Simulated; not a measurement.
# Ba2Mg4Li4Si4, PBE: a self-consistent calculation at fixed positions

Program: an electronic-structure code (development build), plane waves with its own PAW datasets. The cell is strained, with displaced atoms. It was generated, and needn't be a real material.

## Input

Lengths are in Å, energies in eV and positions fractional. Keys for the starting density, mixing and convergence are left out.

```yaml
crystal:
  lattice:
    - [7.041653, 4.052943, -0.004101]
    - [-2.355494, 4.067279, 0.001656]
    - [-2.356815, 1.35862, 8.908671]
  atoms:
    - { symbol: Ba, position: [0.984641, 0.994901, 0.013951] }
    - { symbol: Ba, position: [0.496297, 0.540912, 0.998905] }
    - { symbol: Mg, position: [0.420662, 0.752729, 0.612928] }
    - { symbol: Mg, position: [0.893288, 0.221474, 0.592899] }
    - { symbol: Mg, position: [0.008921, 0.741461, 0.408119] }
    - { symbol: Mg, position: [0.54162, 0.332529, 0.397753] }
    - { symbol: Li, position: [0.197106, 0.3333, 0.294006] }
    - { symbol: Li, position: [0.667895, 0.890491, 0.259686] }
    - { symbol: Li, position: [0.27257, 0.202801, 0.739946] }
    - { symbol: Li, position: [0.749114, 0.593012, 0.689202] }
    - { symbol: Si, position: [0.386296, 0.793085, 0.28044] }
    - { symbol: Si, position: [0.891573, 0.414551, 0.277378] }
    - { symbol: Si, position: [0.163211, 0.67877, 0.748125] }
    - { symbol: Si, position: [0.616404, 0.216595, 0.709021] }
kpoints:
  mp_grid: { grid: [3, 4, 2], shift: [0.5, 0.0, 0.5] }
magnetization:
  spin_polarized: false
scf:
  occupations: { method: fermi_dirac }
  lower_state_search: "off"
hamiltonian:
  pseudopotentials: { kind: paw }
  xc: pbe
basis:
  ecutwfc: 420
```

## Result

- Free energy: -22957.5860 eV per cell, -1639.8276 eV per atom (its zero depends on the PAW datasets)
- Energy extrapolated to zero smearing: -22957.5610 eV per cell
- Valence electrons: 88
- k-points at the start of the run: 12
- Spin: not polarised

Electrons near each atom are the smooth valence density's integral over a sphere (radii in Å: Ba 1.40, Mg 1.40, Li 1.40, Si 1.40). The spheres may overlap, only waves up to 11 Å⁻¹ are summed, and the values aren't ionic charges.

| Atom | Electrons |
|---|---|
| Ba 1 | 7.34 |
| Ba 2 | 7.37 |
| Mg 3 | 8.95 |
| Mg 4 | 8.91 |
| Mg 5 | 8.99 |
| Mg 6 | 8.99 |
| Li 7 | 2.72 |
| Li 8 | 2.78 |
| Li 9 | 2.79 |
| Li 10 | 3.01 |
| Si 11 | 3.18 |
| Si 12 | 3.24 |
| Si 13 | 3.11 |
| Si 14 | 3.26 |

Long-wave Fourier components of the smooth valence density, as its integral over the cell times exp(-iG·r), in electrons:

| h k l | d, Å | Re | Im |
|---|---|---|---|
| 0 0 1 | 8.907 | -17.8 | -0.23 |
| 1 0 0 | 8.031 | -2.22 | 2.86 |
| 1 0 -1 | 6.471 | -1.56 | -0.77 |
| 1 0 1 | 5.561 | 1.44 | -5.14 |
| 0 1 1 | 4.545 | 4.69 | 3.72 |
| 0 1 0 | 4.544 | -5.49 | 2.40 |
| 0 0 2 | 4.454 | 4.26 | -1.13 |
| 1 0 -2 | 4.172 | 1.21 | 2.09 |
| 1 -1 -1 | 4.027 | 24.4 | 8.16 |
| 1 1 0 | 4.017 | 20.5 | -0.61 |
| 2 0 0 | 4.016 | 24.2 | 8.31 |
| 1 -1 0 | 3.895 | 0.92 | 0.58 |
| 1 1 1 | 3.888 | 9.91 | 3.52 |
| 2 0 -1 | 3.888 | 1.78 | 1.76 |

This state isn't known to be the ground state.
